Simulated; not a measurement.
# Ag2Cs2Se6Zn2, BLYP: a self-consistent calculation at fixed positions

Program: an electronic-structure code (development build), plane waves with its own PAW datasets. The cell is a known structure type with other elements put in, at an estimated volume. It was generated, and needn't be a real material.

## Input

Lengths are in Å, energies in eV and positions fractional. Keys for the starting density, mixing and convergence are left out.

```yaml
crystal:
  lattice:
    - [3.997785, 0.0, 0.0]
    - [1.998892, -7.724112, 0.0]
    - [0.0, 0.0, -10.575297]
  atoms:
    - { symbol: Ag, position: [0.0, 0.0, 0.0] }
    - { symbol: Ag, position: [0.0, 0.0, 0.5] }
    - { symbol: Cs, position: [0.74146, 0.51708, 0.75] }
    - { symbol: Cs, position: [0.25854, 0.48292, 0.25] }
    - { symbol: Se, position: [0.38274, 0.23452, 0.94461] }
    - { symbol: Se, position: [0.61726, 0.76548, 0.44461] }
    - { symbol: Se, position: [0.61726, 0.76548, 0.05539] }
    - { symbol: Se, position: [0.38274, 0.23452, 0.55539] }
    - { symbol: Se, position: [0.05479, 0.89042, 0.75] }
    - { symbol: Se, position: [0.94521, 0.10958, 0.25] }
    - { symbol: Zn, position: [0.46031, 0.07938, 0.75] }
    - { symbol: Zn, position: [0.53969, 0.92062, 0.25] }
kpoints:
  mp_grid: { grid: [5, 3, 2], shift: [0.0, 0.5, 0.5] }
magnetization:
  spin_polarized: false
scf:
  occupations: { method: gaussian, width: 0.1431 }
  lower_state_search: "off"
hamiltonian:
  pseudopotentials: { kind: paw }
  xc: blyp
total_charge: 2
basis:
  ecutwfc: 420
```

## Result

- Free energy: -66148.7946 eV per cell, -5512.3996 eV per atom (its zero depends on the PAW datasets)
- Energy extrapolated to zero smearing: -66148.7159 eV per cell
- Valence electrons: 174
- k-points at the start of the run: 8
- Spin: not polarised

Electrons near each atom are the smooth valence density's integral over a sphere (radii in Å: Ag 1.40, Cs 1.40, Se 1.40, Zn 1.40). The spheres may overlap, only waves up to 11 Å⁻¹ are summed, and the values aren't ionic charges.

| Atom | Electrons |
|---|---|
| Ag 1 | 17.89 |
| Ag 2 | 17.89 |
| Cs 3 | 6.66 |
| Cs 4 | 6.66 |
| Se 5 | 14.80 |
| Se 6 | 14.80 |
| Se 7 | 14.80 |
| Se 8 | 14.80 |
| Se 9 | 14.91 |
| Se 10 | 14.91 |
| Zn 11 | 11.39 |
| Zn 12 | 11.39 |

Long-wave Fourier components of the smooth valence density, as its integral over the cell times exp(-iG·r), in electrons:

| h k l | d, Å | Re | Im |
|---|---|---|---|
| 0 1 0 | 7.724 | 69.2 | 0.00 |
| 0 1 1 | 6.237 | 10.1 | 0.00 |
| 0 1 -1 | 6.237 | -10.1 | 0.00 |
| 0 0 2 | 5.288 | 14.6 | 0.00 |
| 0 1 2 | 4.363 | 7.15 | 0.00 |
| 0 1 -2 | 4.363 | 7.15 | 0.00 |
| 1 0 0 | 3.870 | -3.15 | 0.00 |
| 1 1 0 | 3.870 | -3.15 | 0.00 |
| 0 2 0 | 3.862 | 3.94 | 0.00 |
| 1 0 1 | 3.635 | 15.6 | 0.00 |
| 1 0 -1 | 3.635 | -15.6 | 0.00 |
| 1 1 1 | 3.635 | -15.6 | 0.00 |
| 1 1 -1 | 3.635 | 15.6 | 0.00 |
| 0 2 1 | 3.628 | -3.19 | 0.00 |

This state isn't known to be the ground state.
